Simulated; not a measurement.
# PtCdC6N6, r2SCAN: a self-consistent calculation at fixed positions

Program: an electronic-structure code (development build), plane waves with its own PAW datasets. The cell is strained, with displaced atoms. It was generated, and needn't be a real material.

## Input

Lengths are in Å, energies in eV and positions fractional. Keys for the starting density, mixing and convergence are left out.

```yaml
crystal:
  lattice:
    - [0.03231316, 5.72462019, 5.66497832]
    - [5.66867124, 0.07171332, 5.62557816]
    - [5.73402681, 5.75057561, 0.00635775]
  atoms:
    - { symbol: Pt, position: [0.00112432, 0.99717092, 0.00162156] }
    - { symbol: Cd, position: [0.50030057, 0.50129691, 0.49672821] }
    - { symbol: C, position: [0.81436788, 0.18368531, 0.81660548] }
    - { symbol: C, position: [0.81296158, 0.18830118, 0.1859595] }
    - { symbol: C, position: [0.18684018, 0.81368221, 0.1860362] }
    - { symbol: C, position: [0.18507308, 0.81443471, 0.81409926] }
    - { symbol: C, position: [0.81343985, 0.81396287, 0.187705] }
    - { symbol: C, position: [0.18919145, 0.1804349, 0.81614251] }
    - { symbol: "N", position: [0.71574639, 0.28515032, 0.7170599] }
    - { symbol: "N", position: [0.71507419, 0.28764752, 0.28177941] }
    - { symbol: "N", position: [0.28295535, 0.711962, 0.2910748] }
    - { symbol: "N", position: [0.28502038, 0.7140757, 0.71599679] }
    - { symbol: "N", position: [0.71159174, 0.71543404, 0.28707734] }
    - { symbol: "N", position: [0.28579377, 0.28636732, 0.71358855] }
kpoints:
  mp_grid: { grid: [3, 3, 3], shift: [0.5, 0.5, 0.0] }
magnetization:
  spin_polarized: false
scf:
  occupations: { method: fermi_dirac }
  lower_state_search: "off"
hamiltonian:
  pseudopotentials: { kind: paw }
  xc: r2scan
total_charge: 1
basis:
  ecutwfc: 500
```

## Result

- Free energy: -24614.9145 eV per cell, -1758.2082 eV per atom (its zero depends on the PAW datasets)
- Energy extrapolated to zero smearing: -24614.7561 eV per cell
- Valence electrons: 91
- k-points at the start of the run: 14
- Spin: not polarised

Electrons near each atom are the smooth valence density's integral over a sphere (radii in Å: Pt 1.40, Cd 1.40, C 1.06, N 1.02). The spheres may overlap, only waves up to 11 Å⁻¹ are summed, and the values aren't ionic charges.

| Atom | Electrons |
|---|---|
| Pt 1 | 17.23 |
| Cd 2 | 18.37 |
| C 3 | 4.66 |
| C 4 | 4.75 |
| C 5 | 4.59 |
| C 6 | 4.68 |
| C 7 | 4.68 |
| C 8 | 4.62 |
| N 9 | 5.32 |
| N 10 | 5.39 |
| N 11 | 5.28 |
| N 12 | 5.33 |
| N 13 | 5.33 |
| N 14 | 5.29 |

Long-wave Fourier components of the smooth valence density, as its integral over the cell times exp(-iG·r), in electrons:

| h k l | d, Å | Re | Im |
|---|---|---|---|
| 1 1 1 | 6.596 | -0.04 | -0.18 |
| 0 0 1 | 6.586 | -0.10 | -0.54 |
| 1 0 0 | 6.547 | -0.20 | -0.09 |
| 0 1 0 | 6.487 | -0.21 | 0.46 |
| 1 0 1 | 5.701 | 51.1 | 0.31 |
| 0 1 1 | 5.684 | 50.9 | 0.17 |
| 1 1 0 | 5.642 | 50.9 | 0.01 |
| 1 1 2 | 4.060 | 20.2 | 0.54 |
| 2 1 1 | 4.027 | 20.1 | 0.14 |
| 1 0 -1 | 4.016 | 20.1 | -0.11 |
| 0 1 -1 | 3.994 | 20.3 | -0.62 |
| 1 2 1 | 3.993 | 20.1 | 0.33 |
| 1 -1 0 | 3.991 | 20.1 | -0.27 |
| 2 1 2 | 3.456 | -2.00 | -0.78 |

This state isn't known to be the ground state.
